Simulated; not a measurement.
# Au3RbSe2, r2SCAN: a self-consistent calculation at fixed positions

Program: an electronic-structure code (development build), plane waves with its own PAW datasets. The cell is disordered. It was generated, and needn't be a real material.

## Input

Lengths are in Å, energies in eV and positions fractional. Keys for the starting density, mixing and convergence are left out.

```yaml
crystal:
  lattice:
    - [5.447089, 1.552835, 0.083287]
    - [-0.625444, 5.472427, 0.853397]
    - [-0.425113, -0.775737, 6.025986]
  atoms:
    - { symbol: Au, position: [0.916304, 0.343905, 0.930613] }
    - { symbol: Au, position: [0.776424, 0.249362, 0.412174] }
    - { symbol: Au, position: [0.407851, 0.293504, 0.768469] }
    - { symbol: Rb, position: [0.311271, 0.767204, 0.345575] }
    - { symbol: Se, position: [0.842372, 0.779014, 0.649136] }
    - { symbol: Se, position: [0.758166, 0.904775, 0.065407] }
kpoints:
  mp_grid: { grid: [3, 4, 3], shift: [0.0, 0.5, 0.0] }
magnetization:
  spin_polarized: false
scf:
  occupations: { method: fermi_dirac, width: 0.013 }
  lower_state_search: "off"
hamiltonian:
  pseudopotentials: { kind: paw }
  xc: r2scan
basis:
  ecutwfc: 500
```

## Result

- Free energy: -53723.5335 eV per cell, -8953.9223 eV per atom (its zero depends on the PAW datasets)
- Energy extrapolated to zero smearing: -53723.5322 eV per cell
- Valence electrons: 98
- k-points at the start of the run: 18
- Spin: not polarised

Electrons near each atom are the smooth valence density's integral over a sphere (radii in Å: Au 1.40, Rb 1.40, Se 1.40). The spheres may overlap, only waves up to 11 Å⁻¹ are summed, and the values aren't ionic charges.

| Atom | Electrons |
|---|---|
| Au 1 | 17.60 |
| Au 2 | 17.62 |
| Au 3 | 17.62 |
| Rb 4 | 7.46 |
| Se 5 | 14.74 |
| Se 6 | 14.76 |

Long-wave Fourier components of the smooth valence density, as the integral over the cell of the density times exp(-iG·r), in electrons:

| h k l | d, Å | Re | Im |
|---|---|---|---|
| 0 0 1 | 6.060 | 3.48 | 14.9 |
| 1 0 0 | 5.564 | 8.98 | 34.8 |
| 0 1 0 | 5.492 | 1.49 | -17.0 |
| 1 0 -1 | 4.306 | 1.14 | 2.78 |
| 1 1 0 | 4.283 | -1.73 | 14.3 |
| 0 1 1 | 4.173 | 9.03 | -14.6 |
| 0 1 -1 | 3.973 | -8.40 | 5.90 |
| 1 0 1 | 3.918 | 9.92 | 0.83 |
| 1 -1 0 | 3.618 | -1.78 | 5.58 |
| 1 1 -1 | 3.555 | -2.88 | 16.4 |
| 1 1 1 | 3.443 | -27.6 | -21.8 |
| 1 -1 -1 | 3.243 | -11.2 | -8.04 |
| 0 0 2 | 3.030 | 4.07 | 7.72 |
| 1 -1 1 | 2.985 | 17.8 | 30.8 |

This state isn't known to be the ground state.
